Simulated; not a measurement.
# Pr2Cu6S4, PBE: a self-consistent calculation at fixed positions

Program: an electronic-structure code (development build), plane waves with its own PAW datasets. The cell is a known structure type with other elements put in, then strained and with its atoms displaced. It was generated, and needn't be a real material.

## Input

Lengths are in Å, energies in eV and positions fractional. Keys for the starting density, mixing and convergence are left out.

```yaml
crystal:
  lattice:
    - [-0.030895, 3.774293, 0.026645]
    - [7.11101, -1.945208, -0.074171]
    - [3.095074, -0.077152, -7.245149]
  atoms:
    - { symbol: Pr, position: [0.133041, 0.306869, 0.946812] }
    - { symbol: Pr, position: [0.821268, 0.718832, 0.075448] }
    - { symbol: Cu, position: [0.563553, 0.195309, 0.378847] }
    - { symbol: Cu, position: [0.425763, 0.812874, 0.650736] }
    - { symbol: Cu, position: [0.679777, 0.37428, 0.577185] }
    - { symbol: Cu, position: [0.270021, 0.636831, 0.431695] }
    - { symbol: Cu, position: [0.101613, 0.118168, 0.610294] }
    - { symbol: Cu, position: [0.979401, 0.874813, 0.413496] }
    - { symbol: S, position: [0.508582, 0.981804, 0.227321] }
    - { symbol: S, position: [0.50342, 0.066209, 0.729394] }
    - { symbol: S, position: [0.122565, 0.411273, 0.330196] }
    - { symbol: S, position: [0.816127, 0.629377, 0.653395] }
kpoints:
  mp_grid: { grid: [5, 3, 3], shift: [0.5, 0.5, 0.5] }
magnetization:
  spin_polarized: false
scf:
  occupations: { method: fermi_dirac }
  lower_state_search: "off"
hamiltonian:
  pseudopotentials: { kind: paw }
  xc: pbe
basis:
  ecutwfc: 420
```

## Result

- Free energy: -57228.6540 eV per cell, -4769.0545 eV per atom (its zero depends on the PAW datasets)
- Energy extrapolated to zero smearing: -57228.1325 eV per cell
- Valence electrons: 164
- k-points at the start of the run: 23
- Spin: not polarised

Electrons near each atom are the smooth valence density's integral over a sphere (radii in Å: Pr 1.40, Cu 1.40, S 1.32). The spheres may overlap, only waves up to 11 Å⁻¹ are summed, and the values aren't ionic charges.

| Atom | Electrons |
|---|---|
| Pr 1 | 10.41 |
| Pr 2 | 10.44 |
| Cu 3 | 19.03 |
| Cu 4 | 19.11 |
| Cu 5 | 19.41 |
| Cu 6 | 19.24 |
| Cu 7 | 19.56 |
| Cu 8 | 19.35 |
| S 9 | 5.53 |
| S 10 | 6.43 |
| S 11 | 5.75 |
| S 12 | 5.92 |

Long-wave Fourier components of the smooth valence density, as its integral over the cell times exp(-iG·r), in electrons:

| h k l | d, Å | Re | Im |
|---|---|---|---|
| 0 0 1 | 7.218 | -70.4 | 3.58 |
| 0 1 0 | 6.501 | 10.5 | 1.09 |
| 0 1 1 | 6.228 | -2.74 | 1.89 |
| 0 1 -1 | 4.085 | -12.5 | -2.81 |
| 0 1 2 | 3.884 | -10.5 | -4.04 |
| 1 -1 0 | 3.633 | -7.60 | -11.0 |
| 1 0 0 | 3.615 | -4.27 | -7.56 |
| 0 0 2 | 3.609 | 25.2 | -5.30 |
| 0 2 1 | 3.542 | -0.35 | 2.26 |
| 1 -1 -1 | 3.422 | 20.5 | 10.6 |
| 1 0 1 | 3.367 | 12.0 | 2.29 |
| 0 2 0 | 3.251 | -27.7 | 1.20 |
| 0 2 2 | 3.114 | -4.32 | -0.86 |
| 1 0 -1 | 3.113 | 3.60 | 10.8 |

This state isn't known to be the ground state.
